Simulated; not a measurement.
# Rh4Y2Si4, a composed functional: a self-consistent calculation at fixed positions

Program: an electronic-structure code (development build), plane waves with its own PAW datasets. The cell is strained, with displaced atoms. It was generated, and needn't be a real material.

## Input

Lengths are in Å, energies in eV and positions fractional. Keys for the starting density, mixing and convergence are left out.

```yaml
crystal:
  lattice:
    - [-2.010479, 1.999466, 4.885234]
    - [3.997687, -0.006333, -0.006883]
    - [-0.012666, 8.062863, -0.03156]
  atoms:
    - { symbol: Rh, position: [0.51626, 0.276176, 0.609751] }
    - { symbol: Rh, position: [0.565322, 0.235434, 0.112527] }
    - { symbol: Rh, position: [0.532532, 0.780629, 0.877756] }
    - { symbol: Rh, position: [0.504623, 0.730568, 0.376685] }
    - { symbol: "Y", position: [0.008832, 0.975764, 0.993848] }
    - { symbol: "Y", position: [0.013198, 0.035666, 0.490883] }
    - { symbol: Si, position: [0.750663, 0.359195, 0.315896] }
    - { symbol: Si, position: [0.765401, 0.35476, 0.794238] }
    - { symbol: Si, position: [0.25536, 0.613946, 0.201244] }
    - { symbol: Si, position: [0.254254, 0.64865, 0.71287] }
kpoints:
  mp_grid: { grid: [4, 5, 3], shift: [0.0, 0.5, 0.0] }
magnetization:
  spin_polarized: false
scf:
  occupations: { method: fermi_dirac }
  lower_state_search: "off"
hamiltonian:
  pseudopotentials: { kind: paw }
  xc: { exchange: { rpbe: 0.4, rpw86: 0.6 }, correlation: pbe }
basis:
  ecutwfc: 420
```

## Result

- Free energy: -36062.7865 eV per cell, -3606.2787 eV per atom (its zero depends on the PAW datasets)
- Energy extrapolated to zero smearing: -36062.7087 eV per cell
- Valence electrons: 106
- k-points at the start of the run: 31
- Spin: not polarised

Electrons near each atom are the smooth valence density's integral over a sphere (radii in Å: Rh 1.40, Y 1.40, Si 1.40). The spheres may overlap, only waves up to 11 Å⁻¹ are summed, and the values aren't ionic charges.

| Atom | Electrons |
|---|---|
| Rh 1 | 16.75 |
| Rh 2 | 16.70 |
| Rh 3 | 16.74 |
| Rh 4 | 16.73 |
| Y 5 | 8.96 |
| Y 6 | 8.95 |
| Si 7 | 4.38 |
| Si 8 | 4.23 |
| Si 9 | 3.88 |
| Si 10 | 3.94 |

Long-wave Fourier components of the smooth valence density, as its integral over the cell times exp(-iG·r), in electrons:

| h k l | d, Å | Re | Im |
|---|---|---|---|
| 0 0 1 | 7.475 | -0.28 | -0.26 |
| 1 0 1 | 5.050 | 2.21 | 4.58 |
| 1 0 0 | 4.889 | -39.0 | 9.29 |
| 0 0 2 | 3.737 | 12.3 | 2.09 |
| 1 0 2 | 3.717 | 7.41 | 0.78 |
| 1 -1 0 | 3.705 | 4.20 | 1.42 |
| 0 1 0 | 3.696 | 8.17 | -0.77 |
| 1 0 -1 | 3.530 | 0.19 | 4.27 |
| 1 -1 1 | 3.527 | -5.21 | 2.10 |
| 0 1 1 | 3.515 | 4.80 | 3.32 |
| 1 -1 -1 | 3.145 | -6.62 | -2.77 |
| 0 1 -1 | 3.143 | 5.14 | 1.53 |
| 1 -1 2 | 2.843 | -26.6 | 3.12 |
| 0 1 2 | 2.834 | -27.1 | -1.10 |

This state isn't known to be the ground state.
